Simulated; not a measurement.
# Fe4O11Ba4, a composed functional: a self-consistent calculation at fixed positions

Program: an electronic-structure code (development build), plane waves with its own PAW datasets. The cell is a crystal's, with a point defect. It was generated, and needn't be a real material.

## Input

Lengths are in Å, energies in eV and positions fractional. Keys for the starting density, mixing and convergence are left out.

```yaml
crystal:
  lattice:
    - [8.093272, 0.002107, -0.008783]
    - [0.002107, 8.020017, -0.044017]
    - [-0.004392, -0.022008, 4.055931]
  atoms:
    - { symbol: Fe, position: [0.269797, 0.25162, 0.498298] }
    - { symbol: Fe, position: [0.246808, 0.739968, 0.501949] }
    - { symbol: Fe, position: [0.753482, 0.245601, 0.496001] }
    - { symbol: Fe, position: [0.742542, 0.744142, 0.497167] }
    - { symbol: O, position: [0.249941, 0.240388, 0.983212] }
    - { symbol: O, position: [0.249143, 0.751672, 0.989634] }
    - { symbol: O, position: [0.744421, 0.246388, 0.992171] }
    - { symbol: O, position: [0.746959, 0.753, 0.01372] }
    - { symbol: O, position: [0.986279, 0.261345, 0.501612] }
    - { symbol: O, position: [0.99843, 0.749259, 0.511937] }
    - { symbol: O, position: [0.498417, 0.75022, 0.504481] }
    - { symbol: O, position: [0.241449, 0.98887, 0.513361] }
    - { symbol: O, position: [0.258607, 0.509164, 0.504694] }
    - { symbol: O, position: [0.749876, 0.001905, 0.502108] }
    - { symbol: O, position: [0.73504, 0.494471, 0.499101] }
    - { symbol: Ba, position: [0.9939, 0.000152, 0.011363] }
    - { symbol: Ba, position: [0.005683, 0.501208, 0.984082] }
    - { symbol: Ba, position: [0.510682, 0.013509, 0.013549] }
    - { symbol: Ba, position: [0.508177, 0.493236, 0.99019] }
kpoints:
  mp_grid: { grid: [3, 3, 5], shift: [0.5, 0.0, 0.0] }
magnetization:
  spin_polarized: false
scf:
  occupations: { method: fermi_dirac }
  lower_state_search: "off"
hamiltonian:
  pseudopotentials: { kind: paw }
  xc: { exchange: pbe, correlation: pbe }
basis:
  ecutwfc: 420
```

## Result

- Free energy: -47965.2222 eV per cell, -2524.4854 eV per atom (its zero depends on the PAW datasets)
- Energy extrapolated to zero smearing: -47964.7038 eV per cell
- Valence electrons: 170
- k-points at the start of the run: 23
- Spin: not polarised

Electrons near each atom are the smooth valence density's integral over a sphere (radii in Å: Fe 1.40, O 0.95, Ba 1.40). The spheres may overlap, only waves up to 11 Å⁻¹ are summed, and the values aren't ionic charges.

| Atom | Electrons |
|---|---|
| Fe 1 | 15.54 |
| Fe 2 | 16.20 |
| Fe 3 | 16.08 |
| Fe 4 | 15.94 |
| O 5 | 5.56 |
| O 6 | 5.56 |
| O 7 | 5.60 |
| O 8 | 5.58 |
| O 9 | 5.55 |
| O 10 | 5.57 |
| O 11 | 5.57 |
| O 12 | 5.54 |
| O 13 | 5.61 |
| O 14 | 5.59 |
| O 15 | 5.59 |
| Ba 16 | 7.40 |
| Ba 17 | 7.40 |
| Ba 18 | 7.41 |
| Ba 19 | 7.41 |

Long-wave Fourier components of the smooth valence density, as its integral over the cell times exp(-iG·r), in electrons:

| h k l | d, Å | Re | Im |
|---|---|---|---|
| 1 0 0 | 8.093 | 3.11 | 1.59 |
| 0 1 0 | 8.020 | -1.01 | 5.30 |
| 1 1 0 | 5.698 | 2.36 | -2.11 |
| 1 -1 0 | 5.695 | -0.83 | 4.80 |
| 0 0 1 | 4.056 | -45.7 | 1.40 |
| 2 0 0 | 4.047 | -55.6 | 0.33 |
| 0 2 0 | 4.010 | -45.7 | -3.03 |
| 0 1 -1 | 3.635 | 1.98 | -4.66 |
| 1 0 -1 | 3.629 | -5.24 | -0.49 |
| 1 0 1 | 3.623 | -0.94 | 0.64 |
| 2 1 0 | 3.614 | 5.67 | 4.30 |
| 2 -1 0 | 3.612 | -5.78 | -3.51 |
| 0 1 1 | 3.603 | 1.94 | -6.83 |
| 1 2 0 | 3.594 | -3.70 | 1.01 |

This state isn't known to be the ground state.
